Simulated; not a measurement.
# Bi4Pt6S4, r2SCAN: a self-consistent calculation at fixed positions

Program: an electronic-structure code (development build), plane waves with its own PAW datasets. The cell is a known structure type with other elements put in, at an estimated volume, with no exact symmetry. It was generated, and needn't be a real material.

## Input

Lengths are in Å, energies in eV and positions fractional. Keys for the starting density, mixing and convergence are left out.

```yaml
crystal:
  lattice:
    - [-4.32882565, 4.56169809, 4.34603611]
    - [4.21981489, -4.50181336, 4.17714063]
    - [4.2523492, 4.42533692, -4.28615037]
  atoms:
    - { symbol: Bi, position: [0.494946, 0.991941, 0.487474] }
    - { symbol: Bi, position: [0.006244, 0.011876, 0.015284] }
    - { symbol: Bi, position: [0.004319, 0.492331, 0.489377] }
    - { symbol: Bi, position: [0.492963, 0.498507, 0.990603] }
    - { symbol: Pt, position: [0.263944, 0.533246, 0.307489] }
    - { symbol: Pt, position: [0.744922, 0.973446, 0.235122] }
    - { symbol: Pt, position: [0.28753, 0.247679, 0.54521] }
    - { symbol: Pt, position: [0.210607, 0.746608, 0.962136] }
    - { symbol: Pt, position: [0.546945, 0.289819, 0.246897] }
    - { symbol: Pt, position: [0.958729, 0.221848, 0.748461] }
    - { symbol: S, position: [0.936428, 0.508595, 0.998848] }
    - { symbol: S, position: [0.981705, 0.932909, 0.489626] }
    - { symbol: S, position: [0.554404, 0.550746, 0.546528] }
    - { symbol: S, position: [0.496084, 0.010086, 0.962133] }
kpoints:
  mp_grid: { grid: [3, 3, 3], shift: [0.5, 0.5, 0.0] }
magnetization:
  spin_polarized: false
scf:
  occupations: { method: fermi_dirac }
  lower_state_search: "off"
hamiltonian:
  pseudopotentials: { kind: paw }
  xc: r2scan
basis:
  ecutwfc: 500
```

## Result

- Free energy: -128492.1651 eV per cell, -9178.0118 eV per atom (its zero depends on the PAW datasets)
- Energy extrapolated to zero smearing: -128492.1027 eV per cell
- Valence electrons: 192
- k-points at the start of the run: 14
- Spin: not polarised

Electrons near each atom are the smooth valence density's integral over a sphere (radii in Å: Bi 1.40, Pt 1.40, S 1.32). The spheres may overlap, only waves up to 11 Å⁻¹ are summed, and the values aren't ionic charges.

| Atom | Electrons |
|---|---|
| Bi 1 | 12.70 |
| Bi 2 | 12.65 |
| Bi 3 | 12.71 |
| Bi 4 | 12.70 |
| Pt 5 | 16.99 |
| Pt 6 | 16.96 |
| Pt 7 | 16.98 |
| Pt 8 | 17.02 |
| Pt 9 | 17.16 |
| Pt 10 | 16.95 |
| S 11 | 5.32 |
| S 12 | 5.36 |
| S 13 | 5.45 |
| S 14 | 5.56 |

Long-wave Fourier components of the smooth valence density, as its integral over the cell times exp(-iG·r), in electrons:

| h k l | d, Å | Re | Im |
|---|---|---|---|
| 1 0 0 | 6.224 | -1.68 | -19.8 |
| 1 -1 0 | 6.217 | -1.61 | 21.8 |
| 0 1 -1 | 6.142 | -0.28 | 21.8 |
| 0 0 1 | 6.111 | -3.69 | -22.3 |
| 1 0 -1 | 6.085 | -2.38 | -21.1 |
| 0 1 0 | 5.932 | -1.31 | -22.3 |
| 1 -1 1 | 4.493 | 2.46 | -4.01 |
| 1 1 -1 | 4.260 | 3.09 | -0.66 |
| 1 -1 -1 | 4.235 | 1.02 | -5.56 |
| 2 -1 0 | 3.653 | -10.4 | 24.4 |
| 1 -2 1 | 3.586 | -9.95 | -23.9 |
| 0 1 -2 | 3.577 | 11.9 | 32.0 |
| 1 0 1 | 3.576 | 12.5 | 27.2 |
| 2 0 -1 | 3.561 | 14.8 | -26.8 |

This state isn't known to be the ground state.
